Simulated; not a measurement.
# Sb2Na6, PBE: a self-consistent calculation at fixed positions

Program: an electronic-structure code (development build), plane waves with its own PAW datasets. The cell matches entry 1010292 of the Crystallography Open Database, at 0.989 times its volume per atom.

## Input

Lengths are in Å, energies in eV and positions fractional. Keys for the starting density, mixing and convergence are left out.

```yaml
crystal:
  lattice:
    - [5.33438, 0.0, 0.0]
    - [-2.66719, 4.619712, 0.0]
    - [0.0, 0.0, 9.459434]
  atoms:
    - { symbol: Sb, position: [0.3333, 0.6667, 0.25] }
    - { symbol: Sb, position: [0.6666, 0.3333, 0.75] }
    - { symbol: Na, position: [0.0, 0.0, 0.25] }
    - { symbol: Na, position: [0.0, 0.0, 0.75] }
    - { symbol: Na, position: [0.3333, 0.6667, 0.583] }
    - { symbol: Na, position: [0.6666, 0.3333, 0.083] }
    - { symbol: Na, position: [0.3333, 0.6667, 0.917] }
    - { symbol: Na, position: [0.6667, 0.3334, 0.417] }
kpoints:
  mp_grid: { grid: [4, 4, 2], shift: [0.0, 0.0, 0.5] }
magnetization:
  spin_polarized: false
scf:
  occupations: { method: fermi_dirac, width: 0.0234 }
  lower_state_search: "off"
hamiltonian:
  pseudopotentials: { kind: paw }
  xc: pbe
basis:
  ecutwfc: 420
```

## Result

- Free energy: -21890.9829 eV per cell, -2736.3729 eV per atom (its zero depends on the PAW datasets)
- Energy extrapolated to zero smearing: -21890.9829 eV per cell
- Valence electrons: 84
- k-points at the start of the run: 16
- Spin: not polarised

Electrons near each atom are the smooth valence density's integral over a sphere (radii in Å: Sb 1.40, Na 1.40). The spheres may overlap, only waves up to 11 Å⁻¹ are summed, and the values aren't ionic charges.

| Atom | Electrons |
|---|---|
| Sb 1 | 13.14 |
| Sb 2 | 13.14 |
| Na 3 | 8.30 |
| Na 4 | 8.30 |
| Na 5 | 8.25 |
| Na 6 | 8.25 |
| Na 7 | 8.25 |
| Na 8 | 8.25 |

Long-wave Fourier components of the smooth valence density, as its integral over the cell times exp(-iG·r), in electrons:

| h k l | d, Å | Re | Im |
|---|---|---|---|
| 0 0 2 | 4.730 | -24.1 | 0.00 |
| 0 1 0 | 4.620 | -11.9 | 0.00 |
| 1 0 0 | 4.620 | -12.0 | -0.01 |
| 1 -1 0 | 4.620 | -12.0 | -0.01 |
| 0 1 1 | 4.151 | 6.68 | 0.00 |
| 0 1 -1 | 4.151 | -6.67 | 0.00 |
| 1 0 1 | 4.151 | -6.68 | -0.01 |
| 1 0 -1 | 4.151 | 6.67 | 0.00 |
| 1 -1 1 | 4.151 | 6.67 | 0.00 |
| 1 -1 -1 | 4.151 | -6.67 | 0.00 |
| 0 1 2 | 3.305 | -11.2 | 0.00 |
| 0 1 -2 | 3.305 | -11.2 | 0.00 |
| 1 0 2 | 3.305 | -11.2 | 0.01 |
| 1 0 -2 | 3.305 | -11.2 | 0.00 |

This state isn't known to be the ground state.
